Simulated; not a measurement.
# Ca2S2, r2SCAN: a self-consistent calculation at fixed positions

Program: an electronic-structure code (development build), plane waves with its own PAW datasets. The cell is strained, with displaced atoms. It was generated, and needn't be a real material.

## Input

Lengths are in Å, energies in eV and positions fractional. Keys for the starting density, mixing and convergence are left out.

```yaml
crystal:
  lattice:
    - [-2.912716, 0.067267, 2.860078]
    - [2.966888, -0.016694, 2.91425]
    - [-0.083961, 5.718172, 0.050573]
  atoms:
    - { symbol: Ca, position: [0.01063, 0.007085, 0.00875] }
    - { symbol: Ca, position: [0.513056, 0.525294, 0.480966] }
    - { symbol: S, position: [0.956015, 0.954247, 0.518575] }
    - { symbol: S, position: [0.460207, 0.53986, 0.024871] }
kpoints:
  mp_grid: { grid: [5, 4, 3], shift: [0.0, 0.0, 0.5] }
magnetization:
  spin_polarized: false
scf:
  occupations: { method: fermi_dirac }
  lower_state_search: "off"
hamiltonian:
  pseudopotentials: { kind: paw }
  xc: r2scan
basis:
  ecutwfc: 500
```

## Result

- Free energy: -5464.2955 eV per cell, -1366.0739 eV per atom (its zero depends on the PAW datasets)
- Energy extrapolated to zero smearing: -5464.2955 eV per cell
- Valence electrons: 32
- k-points at the start of the run: 31
- Spin: not polarised

Electrons near each atom are the smooth valence density's integral over a sphere (radii in Å: Ca 1.40, S 1.32). The spheres may overlap, only waves up to 11 Å⁻¹ are summed, and the values aren't ionic charges.

| Atom | Electrons |
|---|---|
| Ca 1 | 8.40 |
| Ca 2 | 8.48 |
| S 3 | 5.42 |
| S 4 | 5.42 |

Long-wave Fourier components of the smooth valence density, as the integral over the cell of the density times exp(-iG·r), in electrons:

| h k l | d, Å | Re | Im |
|---|---|---|---|
| 0 0 1 | 5.716 | 0.00 | -1.61 |
| 0 1 0 | 4.158 | 0.02 | 3.04 |
| 1 0 0 | 4.080 | -0.03 | 0.21 |
| 0 1 -1 | 3.375 | 5.75 | -2.63 |
| 1 0 1 | 3.374 | 5.71 | -1.36 |
| 0 1 1 | 3.350 | 6.01 | -0.11 |
| 1 0 -1 | 3.270 | 6.15 | -3.75 |
| 1 -1 0 | 2.938 | 15.9 | 1.54 |
| 1 1 0 | 2.886 | 15.3 | -0.52 |
| 0 0 2 | 2.858 | 15.3 | -0.67 |
| 1 -1 1 | 2.645 | -0.04 | -0.42 |
| 1 1 1 | 2.595 | 0.17 | -1.42 |
| 1 -1 -1 | 2.583 | -0.43 | 1.40 |
| 1 1 -1 | 2.558 | 0.72 | 0.55 |

This state isn't known to be the ground state.
